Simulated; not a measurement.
# SeO4Gd2Y2S, PBE: a self-consistent calculation at fixed positions

Program: an electronic-structure code (development build), plane waves with its own PAW datasets. The cell is a stack of two films. It was generated, and needn't be a real material.

## Input

Lengths are in Å, energies in eV and positions fractional. Keys for the starting density, mixing and convergence are left out.

```yaml
crystal:
  lattice:
    - [6.775384, -0.081072, 0.005713]
    - [0.046133, -3.912912, 0.018682]
    - [0.005828, -0.033492, 6.989243]
  atoms:
    - { symbol: Se, position: [0.958676, 0.404847, 0.392061], spin: 0.0 }
    - { symbol: O, position: [0.563943, 0.457806, 0.099865], spin: 0.0 }
    - { symbol: O, position: [0.321413, 0.911729, 0.283134], spin: 0.0 }
    - { symbol: Gd, position: [0.232222, 0.397873, 0.078806], spin: -7.0 }
    - { symbol: Gd, position: [0.692898, 0.923476, 0.212794], spin: 7.0 }
    - { symbol: "Y", position: [0.231139, 0.325219, 0.607046], spin: 0.0 }
    - { symbol: "Y", position: [0.632474, 0.801239, 0.707111], spin: 0.0 }
    - { symbol: S, position: [0.897205, 0.367326, 0.895162], spin: 0.0 }
    - { symbol: O, position: [0.539902, 0.329734, 0.565458], spin: 0.0 }
    - { symbol: O, position: [0.312663, 0.830247, 0.700737], spin: 0.0 }
kpoints:
  mp_grid: { grid: [3, 5, 3], shift: [0.0, 0.0, 0.0] }
magnetization:
  spin_polarized: true
scf:
  occupations: { method: fermi_dirac }
hamiltonian:
  pseudopotentials: { kind: paw }
  xc: pbe
basis:
  ecutwfc: 420
```

## Result

- Free energy: -35017.0111 eV per cell, -3501.7011 eV per atom (its zero depends on the PAW datasets)
- Energy extrapolated to zero smearing: -35017.0105 eV per cell
- Valence electrons: 104
- k-points at the start of the run: 23
- Spin: collinear
- Total spin moment of the cell: about 0.0 μB

Electrons near each atom are the smooth valence density's integral over a sphere (radii in Å: Se 1.40, O 0.95, Gd 1.40, Y 1.40, S 1.32). The spheres may overlap, only waves up to 11 Å⁻¹ are summed, and the values aren't ionic charges. The spin moments are the program's own, from other spheres that don't overlap.

| Atom | Electrons | Spin moment, μB |
|---|---|---|
| Se 1 | 15.33 | 0.00 |
| O 2 | 5.66 | 0.00 |
| O 3 | 5.53 | 0.01 |
| Gd 4 | 15.74 | -6.75 |
| Gd 5 | 15.69 | 6.72 |
| Y 6 | 9.35 | 0.00 |
| Y 7 | 8.94 | 0.00 |
| S 8 | 5.41 | 0.00 |
| O 9 | 5.69 | 0.00 |
| O 10 | 5.74 | 0.00 |

Long-wave Fourier components of the smooth valence density, as its integral over the cell times exp(-iG·r), in electrons:

| h k l | d, Å | Re | Im |
|---|---|---|---|
| 0 0 1 | 6.989 | -3.20 | -15.7 |
| 1 0 0 | 6.774 | -5.95 | -3.23 |
| 1 0 1 | 4.868 | 2.06 | -7.43 |
| 1 0 -1 | 4.861 | -11.2 | 3.25 |
| 0 1 0 | 3.912 | -13.7 | -10.1 |
| 0 0 2 | 3.494 | -8.36 | -18.5 |
| 0 1 1 | 3.428 | -5.04 | 1.60 |
| 1 1 0 | 3.423 | -23.8 | -2.39 |
| 0 1 -1 | 3.400 | 2.02 | 2.87 |
| 2 0 0 | 3.387 | -13.7 | -6.92 |
| 1 -1 0 | 3.353 | -3.29 | 23.1 |
| 1 0 2 | 3.107 | -1.20 | 12.8 |
| 1 0 -2 | 3.104 | 19.6 | -32.4 |
| 1 1 1 | 3.085 | 7.56 | 18.9 |

This state isn't known to be the ground state.
